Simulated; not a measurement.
# Os2LuSi2, PBE: a self-consistent calculation at fixed positions

Program: an electronic-structure code (development build), plane waves with its own PAW datasets. The cell is strained, with displaced atoms. It was generated, and needn't be a real material.

## Input

Lengths are in Å, energies in eV and positions fractional. Keys for the starting density, mixing and convergence are left out.

```yaml
crystal:
  lattice:
    - [-0.00144, 4.070207, -0.002252]
    - [4.075701, -0.00144, 0.000868]
    - [2.036122, 2.037001, -4.73471]
  atoms:
    - { symbol: Os, position: [0.732772, 0.261181, 0.472066] }
    - { symbol: Os, position: [0.236569, 0.761284, 0.502199] }
    - { symbol: Lu, position: [0.991456, 0.033233, 0.986083] }
    - { symbol: Si, position: [0.400998, 0.387129, 0.224257] }
    - { symbol: Si, position: [0.605184, 0.638608, 0.743114] }
kpoints:
  mp_grid: { grid: [5, 5, 4], shift: [0.5, 0.5, 0.0] }
magnetization:
  spin_polarized: false
scf:
  occupations: { method: fermi_dirac }
  lower_state_search: "off"
hamiltonian:
  pseudopotentials: { kind: paw }
  xc: pbe
basis:
  ecutwfc: 420
```

## Result

- Free energy: -38775.9535 eV per cell, -7755.1907 eV per atom (its zero depends on the PAW datasets)
- Energy extrapolated to zero smearing: -38775.9166 eV per cell
- Valence electrons: 65
- k-points at the start of the run: 51
- Spin: not polarised

Electrons near each atom are the smooth valence density's integral over a sphere (radii in Å: Os 1.40, Lu 1.40, Si 1.40). The spheres may overlap, only waves up to 11 Å⁻¹ are summed, and the values aren't ionic charges.

| Atom | Electrons |
|---|---|
| Os 1 | 15.28 |
| Os 2 | 15.24 |
| Lu 3 | 22.92 |
| Si 4 | 4.38 |
| Si 5 | 4.37 |

Long-wave Fourier components of the smooth valence density, as its integral over the cell times exp(-iG·r), in electrons:

| h k l | d, Å | Re | Im |
|---|---|---|---|
| 0 0 1 | 4.734 | -3.90 | -0.17 |
| 0 1 0 | 3.744 | 16.3 | -3.80 |
| 0 1 1 | 3.743 | 14.3 | -2.42 |
| 1 0 1 | 3.741 | 19.1 | 2.93 |
| 1 0 0 | 3.738 | 16.1 | 1.07 |
| 1 -1 0 | 2.881 | 0.89 | 1.55 |
| 1 1 1 | 2.879 | 1.41 | -3.02 |
| 0 1 -1 | 2.496 | 16.7 | -4.77 |
| 1 0 2 | 2.495 | 12.8 | 2.83 |
| 0 1 2 | 2.495 | 18.6 | -0.18 |
| 1 0 -1 | 2.493 | 14.6 | -0.62 |
| 1 -1 1 | 2.462 | 27.8 | 8.64 |
| 1 1 2 | 2.460 | 28.7 | 2.92 |
| 1 -1 -1 | 2.460 | 29.2 | 3.84 |

This state isn't known to be the ground state.
